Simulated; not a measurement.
# LiCd2, HSE06: a self-consistent calculation at fixed positions

Program: an electronic-structure code (development build), plane waves with its own PAW datasets. The cell is a known structure type with other elements put in, at an estimated volume. It was generated, and needn't be a real material.

## Input

Lengths are in Å, energies in eV and positions fractional. Keys for the starting density, mixing and convergence are left out.

```yaml
crystal:
  lattice:
    - [3.476162, 0.0, 0.0]
    - [-1.738081, 3.010445, 0.0]
    - [0.0, 0.0, 5.742693]
  atoms:
    - { symbol: Li, position: [0.0, 0.0, 0.0] }
    - { symbol: Cd, position: [0.3333, 0.6667, 0.75763] }
    - { symbol: Cd, position: [0.6667, 0.3333, 0.24237] }
kpoints:
  mp_grid: { grid: [4, 4, 2], shift: [0, 0, 0] }
magnetization:
  spin_polarized: false
scf:
  occupations: { method: fermi_dirac, width: 0.0217 }
hamiltonian:
  pseudopotentials: { kind: paw }
  xc: hse06
basis:
  ecutwfc: 420
```

## Result

The hybrid ran on the mesh above. Its free energy and density were then corrected to a 6×6×3 mesh, by adding the change that a PBE run showed between the two meshes.

- Free energy: -16719.9262 eV per cell, -5573.3087 eV per atom (its zero depends on the PAW datasets)
- Valence electrons: 43
- k-points at the start of the run: 14
- Spin: not polarised

Electrons near each atom are the smooth valence density's integral over a sphere (radii in Å: Li 1.40, Cd 1.40). The spheres may overlap, only waves up to 11 Å⁻¹ are summed, and the values aren't ionic charges.

| Atom | Electrons |
|---|---|
| Li 1 | 3.38 |
| Cd 2 | 18.74 |
| Cd 3 | 18.74 |

Long-wave Fourier components of the smooth valence density, as its integral over the cell times exp(-iG·r), in electrons:

| h k l | d, Å | Re | Im |
|---|---|---|---|
| 0 0 1 | 5.743 | 4.27 | 0.00 |
| 0 1 0 | 3.010 | -11.6 | 0.00 |
| 1 0 0 | 3.010 | -11.6 | 0.00 |
| 1 -1 0 | 3.010 | -11.6 | 0.00 |
| 0 0 2 | 2.871 | -24.1 | 0.00 |
| 0 1 1 | 2.666 | -20.2 | 0.00 |
| 0 1 -1 | 2.666 | 22.4 | 0.00 |
| 1 0 1 | 2.666 | 22.4 | 0.00 |
| 1 0 -1 | 2.666 | -20.2 | 0.00 |
| 1 -1 1 | 2.666 | -20.2 | 0.00 |
| 1 -1 -1 | 2.666 | 22.4 | 0.00 |
| 0 1 2 | 2.078 | 9.52 | 0.00 |
| 0 1 -2 | 2.078 | 12.8 | 0.00 |
| 1 0 2 | 2.078 | 12.8 | 0.00 |

This state isn't known to be the ground state.
